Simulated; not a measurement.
# IrRb2Te6, PBEsol: a self-consistent calculation at fixed positions

Program: an electronic-structure code (development build), plane waves with its own PAW datasets. The cell is a slab in vacuum. It was generated, and needn't be a real material.

## Input

Lengths are in Å, energies in eV and positions fractional. Keys for the starting density, mixing and convergence are left out.

```yaml
crystal:
  lattice:
    - [5.767087, 0.0, 0.0]
    - [-0.128448, 7.293215, 0.0]
    - [0.0, 0.0, 22.3328403]
  atoms:
    - { symbol: Ir, position: [0.459456, 0.635181, 0.5731018] }
    - { symbol: Rb, position: [0.176367, 0.122117, 0.48034584] }
    - { symbol: Rb, position: [0.783368, 0.619614, 0.3871856] }
    - { symbol: Te, position: [0.236289, 0.39997, 0.61939458] }
    - { symbol: Te, position: [0.253416, 0.627554, 0.48773941] }
    - { symbol: Te, position: [0.226124, 0.871444, 0.61881348] }
    - { symbol: Te, position: [0.708858, 0.117948, 0.38060542] }
    - { symbol: Te, position: [0.687168, 0.867707, 0.53317863] }
    - { symbol: Te, position: [0.688856, 0.394287, 0.53219566] }
kpoints:
  mp_grid: { grid: [3, 3, 1], shift: [0.5, 0.0, 0.0] }
magnetization:
  spin_polarized: false
scf:
  occupations: { method: gaussian, width: 0.0216 }
  lower_state_search: "off"
hamiltonian:
  pseudopotentials: { kind: paw }
  xc: pbesol
efield:
  axis: 3
  dipole_correction: true
  amplitude: -0.274
basis:
  ecutwfc: 420
```

## Result

- Free energy: -59638.7556 eV per cell, -6626.5284 eV per atom (its zero depends on the PAW datasets)
- Energy extrapolated to zero smearing: -59638.7542 eV per cell
- Valence electrons: 131
- k-points at the start of the run: 5
- Spin: not polarised

Electrons near each atom are the smooth valence density's integral over a sphere (radii in Å: Ir 1.40, Rb 1.40, Te 1.40). The spheres may overlap, only waves up to 11 Å⁻¹ are summed, and the values aren't ionic charges.

| Atom | Electrons |
|---|---|
| Ir 1 | 17.04 |
| Rb 2 | 7.48 |
| Rb 3 | 7.45 |
| Te 4 | 14.16 |
| Te 5 | 14.38 |
| Te 6 | 14.12 |
| Te 7 | 14.00 |
| Te 8 | 14.21 |
| Te 9 | 14.13 |

Long-wave Fourier components of the smooth valence density, as its integral over the cell times exp(-iG·r), in electrons:

| h k l | d, Å | Re | Im |
|---|---|---|---|
| 0 0 1 | 22.333 | -112 | 16.7 |
| 0 0 2 | 11.166 | 65.7 | -27.7 |
| 0 0 3 | 7.444 | -16.5 | 30.3 |
| 0 1 0 | 7.293 | -12.6 | 15.5 |
| 0 1 1 | 6.933 | 2.55 | -24.7 |
| 0 1 -1 | 6.933 | 22.7 | -5.45 |
| 0 1 2 | 6.106 | 3.75 | 28.4 |
| 0 1 -2 | 6.106 | -27.9 | -1.39 |
| 1 0 0 | 5.766 | -20.3 | -5.30 |
| 0 0 4 | 5.583 | -13.2 | -25.9 |
| 1 0 1 | 5.583 | 44.8 | -1.67 |
| 1 0 -1 | 5.583 | -7.32 | 8.26 |
| 0 1 3 | 5.210 | -5.28 | -24.4 |
| 0 1 -3 | 5.210 | 25.6 | 3.70 |

This state isn't known to be the ground state.
